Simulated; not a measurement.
# KTe2PS4, PBE with spin-orbit coupling: a self-consistent calculation at fixed positions

Program: an electronic-structure code (development build), plane waves with its own PAW datasets. The cell is a known structure type with other elements put in, then strained and with its atoms displaced. It was generated, and needn't be a real material.

## Input

Lengths are in Å, energies in eV and positions fractional. Keys for the starting density, mixing and convergence are left out.

```yaml
crystal:
  lattice:
    - [-3.598873, 3.353084, 4.530131]
    - [3.652574, -3.743428, 4.891437]
    - [3.318897, 3.463452, -4.847742]
  atoms:
    - { symbol: K, position: [0.514623, 0.514798, 0.996275] }
    - { symbol: Te, position: [0.743877, 0.227059, 0.4886] }
    - { symbol: Te, position: [0.230139, 0.724282, 0.462728] }
    - { symbol: P, position: [0.006109, 0.00227, 0.018721] }
    - { symbol: S, position: [0.284258, 0.298239, 0.331377] }
    - { symbol: S, position: [0.689601, 0.058548, 0.012599] }
    - { symbol: S, position: [0.981584, 0.959652, 0.656082] }
    - { symbol: S, position: [0.048686, 0.699951, 0.013302] }
kpoints:
  mp_grid: { grid: [4, 3, 4], shift: [0.5, 0.0, 0.5] }
magnetization:
  noncollinear: true
  spin_orbit: true
scf:
  occupations: { method: fermi_dirac, width: 0.0125 }
hamiltonian:
  pseudopotentials: { kind: paw_fr }
  xc: pbe
basis:
  ecutwfc: 420
```

## Result

- Free energy: -19867.0093 eV per cell, -2483.3762 eV per atom (its zero depends on the PAW datasets)
- Energy extrapolated to zero smearing: -19867.0089 eV per cell
- Valence electrons: 70
- k-points at the start of the run: 24
- Spin: spinor wavefunctions, with every site's spin moment under 0.01 μB

Electrons near each atom are the smooth valence density's integral over a sphere (radii in Å: K 1.40, Te 1.40, P 1.39, S 1.32). The spheres may overlap, only waves up to 11 Å⁻¹ are summed, and the values aren't ionic charges.

| Atom | Electrons |
|---|---|
| K 1 | 7.80 |
| Te 2 | 13.96 |
| Te 3 | 13.99 |
| P 4 | 5.38 |
| S 5 | 5.64 |
| S 6 | 5.30 |
| S 7 | 5.22 |
| S 8 | 5.30 |

Long-wave Fourier components of the smooth valence density, as its integral over the cell times exp(-iG·r), in electrons:

| h k l | d, Å | Re | Im |
|---|---|---|---|
| 0 1 -1 | 5.741 | 0.24 | 0.74 |
| 0 1 0 | 5.606 | 2.33 | 0.02 |
| 1 0 -1 | 5.572 | 2.29 | 1.35 |
| 1 0 0 | 5.284 | 3.85 | -0.47 |
| 1 -1 0 | 5.063 | -12.1 | 1.19 |
| 1 1 -1 | 4.697 | -16.7 | -3.22 |
| 0 0 1 | 4.671 | -10.8 | -4.91 |
| 0 2 -1 | 3.570 | 28.4 | -8.67 |
| 1 -1 -1 | 3.477 | 20.4 | -4.94 |
| 1 1 -2 | 3.408 | 27.5 | 7.65 |
| 1 -1 1 | 3.391 | 21.5 | 1.53 |
| 2 0 -1 | 3.329 | 27.3 | -10.6 |
| 1 1 0 | 3.223 | 26.2 | 11.7 |
| 1 -2 0 | 3.074 | -6.40 | 4.52 |

This state isn't known to be the ground state.
